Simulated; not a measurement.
# O8Hg2S2, PBE: a self-consistent calculation at fixed positions

Program: an electronic-structure code (development build), plane waves with its own PAW datasets. The cell is strained, with displaced atoms. It was generated, and needn't be a real material.

## Input

Lengths are in Å, energies in eV and positions fractional. Keys for the starting density, mixing and convergence are left out.

```yaml
crystal:
  lattice:
    - [4.719506, 0.021783, 0.01658]
    - [0.021947, 4.820273, 0.024912]
    - [0.022803, 0.034007, 6.576821]
  atoms:
    - { symbol: O, position: [0.695696, 0.051443, 0.989072] }
    - { symbol: O, position: [0.323092, 0.55036, 0.498187] }
    - { symbol: O, position: [0.357625, 0.674885, 0.998695] }
    - { symbol: O, position: [0.630881, 0.187242, 0.499416] }
    - { symbol: O, position: [0.81146, 0.634772, 0.188242] }
    - { symbol: O, position: [0.805911, 0.650392, 0.811934] }
    - { symbol: O, position: [0.196197, 0.166451, 0.691405] }
    - { symbol: O, position: [0.195162, 0.159242, 0.304722] }
    - { symbol: Hg, position: [0.171286, 0.260769, 0.004454] }
    - { symbol: Hg, position: [0.829429, 0.75497, 0.492437] }
    - { symbol: S, position: [0.682767, 0.755782, 0.994967] }
    - { symbol: S, position: [0.324095, 0.236612, 0.507494] }
kpoints:
  mp_grid: { grid: [4, 4, 3], shift: [0.0, 0.5, 0.0] }
magnetization:
  spin_polarized: false
scf:
  occupations: { method: fermi_dirac }
  lower_state_search: "off"
hamiltonian:
  pseudopotentials: { kind: paw }
  xc: pbe
basis:
  ecutwfc: 420
```

## Result

- Free energy: -33960.2603 eV per cell, -2830.0217 eV per atom (its zero depends on the PAW datasets)
- Energy extrapolated to zero smearing: -33960.2602 eV per cell
- Valence electrons: 100
- k-points at the start of the run: 24
- Spin: not polarised

Electrons near each atom are the smooth valence density's integral over a sphere (radii in Å: O 0.95, Hg 1.40, S 1.32). The spheres may overlap, only waves up to 11 Å⁻¹ are summed, and the values aren't ionic charges.

| Atom | Electrons |
|---|---|
| O 1 | 6.00 |
| O 2 | 5.89 |
| O 3 | 5.80 |
| O 4 | 5.95 |
| O 5 | 5.90 |
| O 6 | 6.02 |
| O 7 | 6.09 |
| O 8 | 5.92 |
| Hg 9 | 18.56 |
| Hg 10 | 18.47 |
| S 11 | 10.02 |
| S 12 | 10.36 |

Long-wave Fourier components of the smooth valence density, as the integral over the cell of the density times exp(-iG·r), in electrons:

| h k l | d, Å | Re | Im |
|---|---|---|---|
| 0 0 1 | 6.576 | 0.32 | -0.71 |
| 0 1 0 | 4.820 | -1.70 | -0.89 |
| 1 0 0 | 4.719 | 8.21 | -0.12 |
| 0 1 1 | 3.907 | -0.24 | -10.5 |
| 0 1 -1 | 3.869 | -0.60 | -11.5 |
| 1 0 1 | 3.847 | 0.95 | -12.5 |
| 1 0 -1 | 3.822 | 1.25 | -10.6 |
| 1 1 0 | 3.388 | -34.1 | 2.64 |
| 1 -1 0 | 3.357 | 33.5 | 1.98 |
| 0 0 2 | 3.288 | 36.7 | 1.15 |
| 1 1 1 | 3.026 | -3.13 | -15.2 |
| 1 1 -1 | 2.997 | -2.07 | -15.9 |
| 1 -1 -1 | 2.993 | -2.17 | 17.1 |
| 1 -1 1 | 2.987 | -3.62 | 16.4 |

This state isn't known to be the ground state.
